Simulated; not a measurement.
# K2SrC2O6, r2SCAN: a self-consistent calculation at fixed positions

Program: an electronic-structure code (development build), plane waves with its own PAW datasets. The cell is disordered. It was generated, and needn't be a real material.

## Input

Lengths are in Å, energies in eV and positions fractional. Keys for the starting density, mixing and convergence are left out.

```yaml
crystal:
  lattice:
    - [5.952468, 0.928964, -0.013896]
    - [0.740859, 4.874554, -0.211617]
    - [-0.085135, -0.754222, 5.800017]
  atoms:
    - { symbol: K, position: [0.748065, 0.804377, 0.262517] }
    - { symbol: K, position: [0.675416, 0.179404, 0.814571] }
    - { symbol: Sr, position: [0.237433, 0.791841, 0.990913] }
    - { symbol: C, position: [0.060279, 0.25352, 0.306024] }
    - { symbol: C, position: [0.538692, 0.70306, 0.652514] }
    - { symbol: O, position: [0.830472, 0.457748, 0.556965] }
    - { symbol: O, position: [0.357935, 0.290452, 0.478911] }
    - { symbol: O, position: [0.889833, 0.626391, 0.829382] }
    - { symbol: O, position: [0.472381, 0.52789, 0.36876] }
    - { symbol: O, position: [0.293364, 0.286911, 0.083126] }
    - { symbol: O, position: [0.751165, 0.304083, 0.256562] }
kpoints:
  mp_grid: { grid: [3, 4, 3], shift: [0.0, 0.5, 0.0] }
magnetization:
  spin_polarized: false
scf:
  occupations: { method: fermi_dirac }
  lower_state_search: "off"
hamiltonian:
  pseudopotentials: { kind: paw }
  xc: r2scan
basis:
  ecutwfc: 500
```

## Result

- Free energy: -10533.4034 eV per cell, -957.5821 eV per atom (its zero depends on the PAW datasets)
- Energy extrapolated to zero smearing: -10533.3512 eV per cell
- Valence electrons: 72
- k-points at the start of the run: 18
- Spin: not polarised

Electrons near each atom are the smooth valence density's integral over a sphere (radii in Å: K 1.40, Sr 1.40, C 1.06, O 0.95). The spheres may overlap, only waves up to 11 Å⁻¹ are summed, and the values aren't ionic charges.

| Atom | Electrons |
|---|---|
| K 1 | 7.97 |
| K 2 | 7.95 |
| Sr 3 | 8.05 |
| C 4 | 3.09 |
| C 5 | 3.21 |
| O 6 | 5.42 |
| O 7 | 5.32 |
| O 8 | 5.49 |
| O 9 | 5.39 |
| O 10 | 5.47 |
| O 11 | 5.50 |

Long-wave Fourier components of the smooth valence density, as its integral over the cell times exp(-iG·r), in electrons:

| h k l | d, Å | Re | Im |
|---|---|---|---|
| 0 0 1 | 5.761 | -0.04 | -6.67 |
| 1 0 0 | 5.745 | -6.40 | 9.12 |
| 0 1 0 | 4.639 | -12.3 | -5.42 |
| 1 1 0 | 4.290 | -1.23 | 1.02 |
| 1 0 1 | 4.101 | 2.01 | -5.26 |
| 1 0 -1 | 4.036 | 8.04 | -8.80 |
| 0 1 -1 | 3.954 | 13.3 | 4.66 |
| 1 1 -1 | 3.707 | 3.30 | 6.01 |
| 0 1 1 | 3.348 | 4.32 | 5.68 |
| 1 1 1 | 3.225 | 0.40 | 4.95 |
| 1 -1 0 | 3.175 | 1.93 | -5.54 |
| 1 -1 1 | 2.940 | -1.09 | -14.2 |
| 0 0 2 | 2.881 | -3.55 | 6.95 |
| 2 0 0 | 2.873 | -15.4 | 8.65 |

This state isn't known to be the ground state.
